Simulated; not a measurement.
# Bi2Ir2O6, BLYP: a self-consistent calculation at fixed positions

Program: an electronic-structure code (development build), plane waves with its own PAW datasets. The cell is a known structure type with other elements put in, then strained and with its atoms displaced. It was generated, and needn't be a real material.

## Input

Lengths are in Å, energies in eV and positions fractional. Keys for the starting density, mixing and convergence are left out.

```yaml
crystal:
  lattice:
    - [2.812236, 4.866486, -0.002032]
    - [-2.807985, 4.864032, -0.002344]
    - [-2.809143, 1.618427, 4.655087]
  atoms:
    - { symbol: Bi, position: [0.982032, 0.007723, 0.006351] }
    - { symbol: Bi, position: [0.501027, 0.983237, 0.517321] }
    - { symbol: Ir, position: [0.184993, 0.576667, 0.687441] }
    - { symbol: Ir, position: [0.721141, 0.55206, 0.092443] }
    - { symbol: O, position: [0.413076, 0.63287, 0.904393] }
    - { symbol: O, position: [0.941093, 0.522221, 0.839611] }
    - { symbol: O, position: [0.505621, 0.087136, 0.827974] }
    - { symbol: O, position: [0.440471, 0.645542, 0.354426] }
    - { symbol: O, position: [0.979664, 0.555261, 0.359389] }
    - { symbol: O, position: [0.858082, 0.129533, 0.330854] }
kpoints:
  mp_grid: { grid: [4, 5, 4], shift: [0.5, 0.0, 0.5] }
magnetization:
  spin_polarized: false
scf:
  occupations: { method: fermi_dirac }
  lower_state_search: "off"
hamiltonian:
  pseudopotentials: { kind: paw }
  xc: blyp
basis:
  ecutwfc: 420
```

## Result

- Free energy: -52174.1479 eV per cell, -5217.4148 eV per atom (its zero depends on the PAW datasets)
- Energy extrapolated to zero smearing: -52174.0894 eV per cell
- Valence electrons: 100
- k-points at the start of the run: 40
- Spin: not polarised

Electrons near each atom are the smooth valence density's integral over a sphere (radii in Å: Bi 1.40, Ir 1.40, O 0.95). The spheres may overlap, only waves up to 11 Å⁻¹ are summed, and the values aren't ionic charges.

| Atom | Electrons |
|---|---|
| Bi 1 | 12.69 |
| Bi 2 | 12.79 |
| Ir 3 | 16.66 |
| Ir 4 | 17.40 |
| O 5 | 5.93 |
| O 6 | 6.08 |
| O 7 | 5.73 |
| O 8 | 5.59 |
| O 9 | 5.63 |
| O 10 | 5.88 |

Long-wave Fourier components of the smooth valence density, as its integral over the cell times exp(-iG·r), in electrons:

| h k l | d, Å | Re | Im |
|---|---|---|---|
| 0 0 1 | 4.656 | 6.47 | 4.86 |
| 1 0 0 | 4.597 | 1.49 | 4.31 |
| 1 1 0 | 4.596 | -0.76 | -1.19 |
| 0 1 1 | 4.593 | -8.40 | -2.33 |
| 1 0 -1 | 3.995 | -8.50 | 14.8 |
| 0 1 0 | 3.993 | -11.1 | 14.1 |
| 1 1 1 | 3.990 | -4.00 | -21.8 |
| 1 1 -1 | 2.838 | 25.9 | -2.49 |
| 1 0 1 | 2.837 | 22.2 | 8.13 |
| 0 1 2 | 2.836 | 17.6 | 5.44 |
| 2 1 0 | 2.810 | 22.4 | 3.97 |
| 1 -1 -1 | 2.810 | 22.9 | 3.13 |
| 1 2 1 | 2.808 | 21.2 | 4.83 |
| 1 0 -2 | 2.423 | -5.23 | 6.90 |

This state isn't known to be the ground state.
